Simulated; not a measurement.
# Li2Cu2Cr2O8, PBE +U: a self-consistent calculation at fixed positions

Program: an electronic-structure code (development build), plane waves with its own PAW datasets. The cell is a known structure type with other elements put in, at an estimated volume. It was generated, and needn't be a real material.

## Input

Lengths are in Å, energies in eV and positions fractional. Keys for the starting density, mixing and convergence are left out.

```yaml
crystal:
  lattice:
    - [0.0, 5.75702383, 0.0]
    - [5.61133864, 0.0, 0.0]
    - [2.80566932, 2.87851192, -4.33981899]
  atoms:
    - { symbol: Li, position: [0.0, 0.0, 0.5] }
    - { symbol: Li, position: [0.0, 0.5, 0.5] }
    - { symbol: Cu, position: [0.0, 0.0, 0.0], spin: 1.0 }
    - { symbol: Cu, position: [0.5, 0.0, 0.0], spin: 1.0 }
    - { symbol: Cr, position: [0.636, 0.386, 0.228], spin: 3.0 }
    - { symbol: Cr, position: [0.364, 0.614, 0.772], spin: -3.0 }
    - { symbol: O, position: [0.2912, 0.2748, 0.4504] }
    - { symbol: O, position: [0.7584, 0.2748, 0.4504] }
    - { symbol: O, position: [0.7088, 0.7252, 0.5496] }
    - { symbol: O, position: [0.2416, 0.7252, 0.5496] }
    - { symbol: O, position: [0.2493, 0.2345, 0.0014] }
    - { symbol: O, position: [0.2493, 0.7641, 0.0014] }
    - { symbol: O, position: [0.7507, 0.2359, 0.9986] }
    - { symbol: O, position: [0.7507, 0.7655, 0.9986] }
kpoints:
  mp_grid: { grid: [4, 4, 4], shift: [0.0, 0.0, 0.0] }
magnetization:
  spin_polarized: true
scf:
  occupations: { method: fermi_dirac }
hamiltonian:
  pseudopotentials: { kind: paw }
  xc: pbe
  hubbard:
    projectors: atomic
    sites:
      - { species: Cr, l: d, u: 2.98, j: 0.58 }
      - { species: Cu, l: d, u: 5.84, j: 0.68 }
basis:
  ecutwfc: 420
```

## Result

- Free energy: -24949.0923 eV per cell, -1782.0780 eV per atom (its zero depends on the PAW datasets)
- Energy extrapolated to zero smearing: -24949.0359 eV per cell
- Valence electrons: 120
- k-points at the start of the run: 36 (the crystal's symmetry wasn't imposed)
- Spin: collinear
- Total spin moment of the cell: about 0.0 μB

Electrons near each atom are the smooth valence density's integral over a sphere (radii in Å: Li 1.40, Cu 1.40, Cr 1.40, O 0.95). The spheres may overlap, only waves up to 11 Å⁻¹ are summed, and the values aren't ionic charges. The spin moments are the program's own, from other spheres that don't overlap.

| Atom | Electrons | Spin moment, μB |
|---|---|---|
| Li 1 | 3.22 | 0.00 |
| Li 2 | 3.22 | 0.00 |
| Cu 3 | 19.11 | 0.31 |
| Cu 4 | 19.11 | 0.31 |
| Cr 5 | 15.87 | -0.48 |
| Cr 6 | 15.87 | -0.48 |
| O 7 | 5.70 | 0.04 |
| O 8 | 5.70 | 0.04 |
| O 9 | 5.70 | 0.04 |
| O 10 | 5.70 | 0.04 |
| O 11 | 5.70 | 0.11 |
| O 12 | 5.70 | 0.11 |
| O 13 | 5.70 | 0.11 |
| O 14 | 5.70 | 0.11 |

Long-wave Fourier components of the smooth valence density, as its integral over the cell times exp(-iG·r), in electrons:

| h k l | d, Å | Re | Im |
|---|---|---|---|
| 1 0 1 | 4.798 | 12.6 | 0.00 |
| 1 0 0 | 4.798 | -12.6 | 0.00 |
| 0 1 0 | 4.712 | 14.9 | 0.00 |
| 0 1 1 | 4.712 | 14.9 | 0.00 |
| 0 0 1 | 4.340 | 32.4 | 0.00 |
| 1 1 2 | 2.949 | -18.5 | 0.00 |
| 1 -1 1 | 2.949 | -18.5 | 0.00 |
| 1 1 0 | 2.949 | 18.5 | 0.00 |
| 1 -1 -1 | 2.949 | 18.5 | 0.00 |
| 2 0 1 | 2.878 | 6.74 | 0.00 |
| 0 2 1 | 2.806 | 42.4 | 0.00 |
| 1 0 2 | 2.585 | 15.6 | 0.00 |
| 1 0 -1 | 2.585 | -15.6 | 0.00 |
| 0 1 2 | 2.571 | 44.7 | 0.00 |

This state isn't known to be the ground state.
